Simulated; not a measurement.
# Fe5Y, a composed functional: a self-consistent calculation at fixed positions

Program: an electronic-structure code (development build), plane waves with its own PAW datasets. The cell is a slab in vacuum. It was generated, and needn't be a real material.

## Input

Lengths are in Å, energies in eV and positions fractional. Keys for the starting density, mixing and convergence are left out.

```yaml
crystal:
  lattice:
    - [4.909537, 0.0, 0.0]
    - [2.406502, -5.859487, 0.0]
    - [0.0, 0.0, 19.25793971]
  atoms:
    - { symbol: Fe, position: [0.476667, 0.577109, 0.44881919], spin: 4.0 }
    - { symbol: Fe, position: [0.985914, 0.546447, 0.44820512], spin: 4.0 }
    - { symbol: Fe, position: [0.352131, 0.333984, 0.52822262], spin: 4.0 }
    - { symbol: "Y", position: [0.99348, 0.06534, 0.4413764], spin: 0.0 }
    - { symbol: Fe, position: [0.181851, 0.719112, 0.55862361], spin: 4.0 }
    - { symbol: Fe, position: [0.561936, 0.902628, 0.49503183], spin: 4.0 }
kpoints:
  mp_grid: { grid: [4, 3, 1], shift: [0.0, 0.5, 0.0] }
magnetization:
  spin_polarized: true
scf:
  occupations: { method: fermi_dirac, width: 0.0112 }
hamiltonian:
  pseudopotentials: { kind: paw }
  xc: { exchange: { b88: 0.54, slater: 0.46 }, correlation: pbe }
efield:
  axis: 3
  dipole_correction: true
basis:
  ecutwfc: 420
```

## Result

- Free energy: -25997.0554 eV per cell, -4332.8426 eV per atom (its zero depends on the PAW datasets)
- Energy extrapolated to zero smearing: -25997.0525 eV per cell
- Valence electrons: 91
- k-points at the start of the run: 7
- Spin: collinear
- Total spin moment of the cell: about 14.1 μB

Electrons near each atom are the smooth valence density's integral over a sphere (radii in Å: Fe 1.40, Y 1.40). The spheres may overlap, only waves up to 11 Å⁻¹ are summed, and the values aren't ionic charges. The spin moments are the program's own, from other spheres that don't overlap.

| Atom | Electrons | Spin moment, μB |
|---|---|---|
| Fe 1 | 15.54 | 2.68 |
| Fe 2 | 15.45 | 2.74 |
| Fe 3 | 15.43 | 2.71 |
| Y 4 | 8.81 | -0.21 |
| Fe 5 | 15.20 | 2.96 |
| Fe 6 | 15.39 | 2.57 |

Long-wave Fourier components of the smooth valence density, as its integral over the cell times exp(-iG·r), in electrons:

| h k l | d, Å | Re | Im |
|---|---|---|---|
| 0 0 1 | 19.258 | -86.3 | -5.93 |
| 0 0 2 | 9.629 | 73.3 | 10.6 |
| 0 0 3 | 6.419 | -54.9 | -13.2 |
| 0 1 0 | 5.859 | -17.1 | 17.5 |
| 0 1 1 | 5.606 | 15.6 | -13.2 |
| 0 1 -1 | 5.606 | 16.1 | -19.4 |
| 0 1 2 | 5.005 | -12.1 | 7.19 |
| 0 1 -2 | 5.005 | -12.4 | 18.6 |
| 0 0 4 | 4.814 | 34.3 | 13.5 |
| 1 0 0 | 4.541 | -7.66 | -18.4 |
| 1 1 0 | 4.515 | -1.23 | 12.8 |
| 1 0 1 | 4.420 | 14.6 | 15.7 |
| 1 0 -1 | 4.420 | 2.12 | 18.9 |
| 1 1 1 | 4.396 | -4.21 | -11.1 |

This state isn't known to be the ground state.
